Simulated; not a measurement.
# Lu3InN, HSE06 with spin-orbit coupling: a self-consistent calculation at fixed positions

Program: an electronic-structure code (development build), plane waves with its own PAW datasets. The cell is a known structure type with other elements put in, at an estimated volume. It was generated, and needn't be a real material.

## Input

Lengths are in Å, energies in eV and positions fractional. Keys for the starting density, mixing and convergence are left out.

```yaml
crystal:
  lattice:
    - [4.734695, 0.0, 0.0]
    - [0.0, 4.734695, 0.0]
    - [0.0, 0.0, 4.734695]
  atoms:
    - { symbol: Lu, position: [0.5, 0.5, 0.0] }
    - { symbol: Lu, position: [0.0, 0.5, 0.5] }
    - { symbol: Lu, position: [0.5, 0.0, 0.5] }
    - { symbol: In, position: [0.0, 0.0, 0.0] }
    - { symbol: "N", position: [0.5, 0.5, 0.5] }
kpoints:
  mp_grid: { grid: [2, 2, 2], shift: [0, 0, 0] }
magnetization:
  noncollinear: true
  spin_orbit: true
scf:
  occupations: { method: fermi_dirac }
hamiltonian:
  pseudopotentials: { kind: paw_fr }
  xc: hse06
basis:
  ecutwfc: 420
```

## Result

The hybrid ran on the mesh above. Its free energy and density were then corrected to a 4×4×4 mesh, by adding the change that a PBE run showed between the two meshes.

- Free energy: -50189.4572 eV per cell, -10037.8914 eV per atom (its zero depends on the PAW datasets)
- Valence electrons: 93
- k-points at the start of the run: 4
- Spin: spinor wavefunctions, with every site's spin moment under 0.01 μB

Electrons near each atom are the smooth valence density's integral over a sphere (radii in Å: Lu 1.40, In 1.40, N 1.02). The spheres may overlap, only waves up to 11 Å⁻¹ are summed, and the values aren't ionic charges.

| Atom | Electrons |
|---|---|
| Lu 1 | 22.93 |
| Lu 2 | 22.93 |
| Lu 3 | 22.93 |
| In 4 | 11.57 |
| N 5 | 4.90 |

Long-wave Fourier components of the smooth valence density, as its integral over the cell times exp(-iG·r), in electrons:

| h k l | d, Å | Re | Im |
|---|---|---|---|
| 0 0 1 | 4.735 | -15.0 | 0.00 |
| 0 1 0 | 4.735 | -15.0 | 0.00 |
| 1 0 0 | 4.735 | -15.0 | 0.00 |
| 0 1 1 | 3.348 | -6.12 | 0.00 |
| 0 1 -1 | 3.348 | -6.12 | 0.00 |
| 1 0 1 | 3.348 | -6.12 | 0.00 |
| 1 0 -1 | 3.348 | -6.12 | 0.00 |
| 1 1 0 | 3.348 | -6.12 | 0.00 |
| 1 -1 0 | 3.348 | -6.12 | 0.00 |
| 1 1 1 | 2.734 | 52.3 | 0.00 |
| 1 1 -1 | 2.734 | 52.3 | 0.00 |
| 1 -1 1 | 2.734 | 52.3 | 0.00 |
| 1 -1 -1 | 2.734 | 52.3 | 0.00 |
| 0 0 2 | 2.367 | 52.5 | 0.00 |

This state isn't known to be the ground state.
